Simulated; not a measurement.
# Co4Rh4Ge4, a composed functional: a self-consistent calculation at fixed positions

Program: an electronic-structure code (development build), plane waves with its own PAW datasets. The cell is a known structure type with other elements put in, then strained and with its atoms displaced. It was generated, and needn't be a real material.

## Input

Lengths are in Å, energies in eV and positions fractional. Keys for the starting density, mixing and convergence are left out.

```yaml
crystal:
  lattice:
    - [5.957589, -0.03183, -0.003986]
    - [-0.020148, 3.606909, 0.006834]
    - [-0.004734, 0.012822, 6.928209]
  atoms:
    - { symbol: Co, position: [0.876784, 0.256478, 0.065323] }
    - { symbol: Co, position: [0.631252, 0.78621, 0.545888] }
    - { symbol: Co, position: [0.337728, 0.251924, 0.431784] }
    - { symbol: Co, position: [0.148258, 0.704201, 0.946115] }
    - { symbol: Rh, position: [0.953837, 0.248945, 0.681089] }
    - { symbol: Rh, position: [0.516851, 0.736989, 0.168479] }
    - { symbol: Rh, position: [0.47006, 0.244341, 0.822799] }
    - { symbol: Rh, position: [0.02224, 0.79974, 0.343268] }
    - { symbol: Ge, position: [0.270175, 0.235923, 0.126136] }
    - { symbol: Ge, position: [0.26344, 0.765701, 0.619523] }
    - { symbol: Ge, position: [0.744301, 0.26589, 0.383717] }
    - { symbol: Ge, position: [0.74068, 0.744963, 0.859404] }
kpoints:
  mp_grid: { grid: [3, 5, 3], shift: [0.5, 0.0, 0.0] }
magnetization:
  spin_polarized: false
scf:
  occupations: { method: cold, width: 0.0933 }
  lower_state_search: "off"
hamiltonian:
  pseudopotentials: { kind: paw }
  xc: { exchange: r2scan, correlation: pbe }
basis:
  ecutwfc: 500
```

## Result

- Free energy: -63393.1336 eV per cell, -5282.7611 eV per atom (its zero depends on the PAW datasets)
- Energy extrapolated to zero smearing: -63393.1365 eV per cell
- Valence electrons: 192
- k-points at the start of the run: 23
- Spin: not polarised

Electrons near each atom are the smooth valence density's integral over a sphere (radii in Å: Co 1.39, Rh 1.40, Ge 1.40). The spheres may overlap, only waves up to 11 Å⁻¹ are summed, and the values aren't ionic charges.

| Atom | Electrons |
|---|---|
| Co 1 | 17.03 |
| Co 2 | 17.43 |
| Co 3 | 17.40 |
| Co 4 | 17.10 |
| Rh 5 | 16.48 |
| Rh 6 | 16.54 |
| Rh 7 | 16.53 |
| Rh 8 | 16.55 |
| Ge 9 | 14.03 |
| Ge 10 | 13.79 |
| Ge 11 | 13.83 |
| Ge 12 | 13.68 |

Long-wave Fourier components of the smooth valence density, as its integral over the cell times exp(-iG·r), in electrons:

| h k l | d, Å | Re | Im |
|---|---|---|---|
| 0 0 1 | 6.928 | -2.57 | -0.65 |
| 1 0 0 | 5.957 | -2.55 | -2.37 |
| 1 0 -1 | 4.520 | 11.9 | -2.23 |
| 1 0 1 | 4.514 | 5.13 | -3.00 |
| 0 1 0 | 3.607 | 2.38 | -1.51 |
| 0 0 2 | 3.464 | 13.8 | 2.35 |
| 0 1 1 | 3.204 | -16.1 | -3.00 |
| 0 1 -1 | 3.194 | -0.92 | -0.36 |
| 1 -1 0 | 3.100 | -0.73 | 4.80 |
| 1 1 0 | 3.071 | -0.57 | -2.59 |
| 1 0 -2 | 2.996 | 7.66 | -4.93 |
| 1 0 2 | 2.993 | -4.21 | -1.62 |
| 2 0 0 | 2.979 | -8.39 | 6.09 |
| 1 -1 -1 | 2.834 | -4.70 | 7.98 |

This state isn't known to be the ground state.
